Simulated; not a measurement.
# Tm4Pb2Pd4, PBE: a self-consistent calculation at fixed positions

Program: an electronic-structure code (development build), plane waves with its own PAW datasets. The cell is strained, with displaced atoms. It was generated, and needn't be a real material.

## Input

Lengths are in Å, energies in eV and positions fractional. Keys for the starting density, mixing and convergence are left out.

```yaml
crystal:
  lattice:
    - [7.986912, -0.026655, 0.216011]
    - [-0.026655, 8.057858, 0.00849]
    - [0.100684, 0.003957, 3.605331]
  atoms:
    - { symbol: Tm, position: [0.18345, 0.698938, 0.569579] }
    - { symbol: Tm, position: [0.323573, 0.180204, 0.437699] }
    - { symbol: Tm, position: [0.843711, 0.287305, 0.453762] }
    - { symbol: Tm, position: [0.665863, 0.872002, 0.562711] }
    - { symbol: Pb, position: [0.955796, 0.004546, 0.937384] }
    - { symbol: Pb, position: [0.51384, 0.493812, 0.132209] }
    - { symbol: Pd, position: [0.348902, 0.909841, 0.927603] }
    - { symbol: Pd, position: [0.119175, 0.396196, 0.095888] }
    - { symbol: Pd, position: [0.642584, 0.154913, 0.036734] }
    - { symbol: Pd, position: [0.876078, 0.636017, 0.095644] }
kpoints:
  mp_grid: { grid: [3, 3, 5], shift: [0.0, 0.5, 0.5] }
magnetization:
  spin_polarized: false
scf:
  occupations: { method: fermi_dirac }
  lower_state_search: "off"
hamiltonian:
  pseudopotentials: { kind: paw }
  xc: pbe
basis:
  ecutwfc: 420
```

## Result

- Free energy: -103354.6823 eV per cell, -10335.4682 eV per atom (its zero depends on the PAW datasets)
- Energy extrapolated to zero smearing: -103353.8846 eV per cell
- Valence electrons: 192
- k-points at the start of the run: 23
- Spin: not polarised

Electrons near each atom are the smooth valence density's integral over a sphere (radii in Å: Tm 1.40, Pb 1.40, Pd 1.40). The spheres may overlap, only waves up to 11 Å⁻¹ are summed, and the values aren't ionic charges.

| Atom | Electrons |
|---|---|
| Tm 1 | 20.91 |
| Tm 2 | 20.93 |
| Tm 3 | 21.11 |
| Tm 4 | 20.93 |
| Pb 5 | 12.19 |
| Pb 6 | 12.04 |
| Pd 7 | 17.38 |
| Pd 8 | 17.34 |
| Pd 9 | 17.50 |
| Pd 10 | 17.22 |

Long-wave Fourier components of the smooth valence density, as its integral over the cell times exp(-iG·r), in electrons:

| h k l | d, Å | Re | Im |
|---|---|---|---|
| 0 1 0 | 8.058 | 11.5 | -7.75 |
| 1 0 0 | 7.978 | 3.84 | 1.95 |
| 1 -1 0 | 5.688 | -30.9 | 3.34 |
| 1 1 0 | 5.650 | -16.4 | 8.35 |
| 0 2 0 | 4.029 | -21.2 | 1.03 |
| 2 0 0 | 3.989 | -27.6 | 5.07 |
| 1 -2 0 | 3.606 | -2.88 | 3.43 |
| 0 0 1 | 3.601 | -3.50 | -13.0 |
| 1 2 0 | 3.587 | -13.6 | -2.78 |
| 2 -1 0 | 3.584 | -28.2 | 9.18 |
| 2 1 0 | 3.565 | 3.31 | 4.91 |
| 1 0 1 | 3.352 | 7.98 | 1.47 |
| 0 1 1 | 3.291 | -31.4 | 24.3 |
| 0 1 -1 | 3.285 | 20.8 | -22.0 |

This state isn't known to be the ground state.
